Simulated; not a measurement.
# Ag4Yb2In2, PBE: a self-consistent calculation at fixed positions

Program: an electronic-structure code (development build), plane waves with its own PAW datasets. The cell is a known structure type with other elements put in, at an estimated volume. It was generated, and needn't be a real material.

## Input

Lengths are in Å, energies in eV and positions fractional. Keys for the starting density, mixing and convergence are left out.

```yaml
crystal:
  lattice:
    - [3.52540967, 3.52540967, 7.05081935]
    - [-3.52540967, 3.52540967, 0.0]
    - [3.52540967, 3.52540967, 0.0]
  atoms:
    - { symbol: Ag, position: [0.25, 0.0, 0.25] }
    - { symbol: Ag, position: [0.75, 0.5, 0.25] }
    - { symbol: Ag, position: [0.25, 0.5, 0.75] }
    - { symbol: Ag, position: [0.75, 0.0, 0.75] }
    - { symbol: Yb, position: [0.0, 0.5, 0.5] }
    - { symbol: Yb, position: [0.5, 0.0, 0.5] }
    - { symbol: In, position: [0.0, 0.0, 0.0] }
    - { symbol: In, position: [0.5, 0.5, 0.0] }
kpoints:
  mp_grid: { grid: [3, 4, 5], shift: [0.0, 0.0, 0.5] }
magnetization:
  spin_polarized: true
scf:
  occupations: { method: fermi_dirac }
hamiltonian:
  pseudopotentials: { kind: paw }
  xc: pbe
basis:
  ecutwfc: 420
```

## Result

- Free energy: -69150.4602 eV per cell, -8643.8075 eV per atom (its zero depends on the PAW datasets)
- Energy extrapolated to zero smearing: -69150.3019 eV per cell
- Valence electrons: 150
- k-points at the start of the run: 24
- Spin: collinear, with every site's spin moment under 0.01 μB

Electrons near each atom are the smooth valence density's integral over a sphere (radii in Å: Ag 1.40, Yb 1.40, In 1.40). The spheres may overlap, only waves up to 11 Å⁻¹ are summed, and the values aren't ionic charges.

| Atom | Electrons |
|---|---|
| Ag 1 | 18.07 |
| Ag 2 | 18.07 |
| Ag 3 | 18.07 |
| Ag 4 | 18.07 |
| Yb 5 | 22.03 |
| Yb 6 | 22.03 |
| In 7 | 11.43 |
| In 8 | 11.43 |

Long-wave Fourier components of the smooth valence density, as its integral over the cell times exp(-iG·r), in electrons:

| h k l | d, Å | Re | Im |
|---|---|---|---|
| 0 0 1 | 4.071 | -19.2 | 0.00 |
| 1 1 0 | 4.071 | -19.2 | 0.00 |
| 1 -1 0 | 4.071 | -19.2 | 0.00 |
| 2 0 1 | 4.071 | -19.2 | 0.00 |
| 2 0 0 | 3.525 | -3.08 | 0.00 |
| 1 1 1 | 3.525 | -3.11 | 0.00 |
| 1 -1 1 | 3.525 | -3.11 | 0.00 |
| 1 -1 -1 | 2.493 | 84.6 | 0.00 |
| 3 1 1 | 2.493 | 84.6 | 0.00 |
| 1 1 -1 | 2.493 | 84.6 | 0.00 |
| 3 -1 1 | 2.493 | 84.6 | 0.00 |
| 0 2 0 | 2.493 | 84.6 | 0.00 |
| 2 0 2 | 2.493 | 84.6 | 0.00 |
| 2 0 -1 | 2.126 | -15.1 | 0.00 |

This state isn't known to be the ground state.
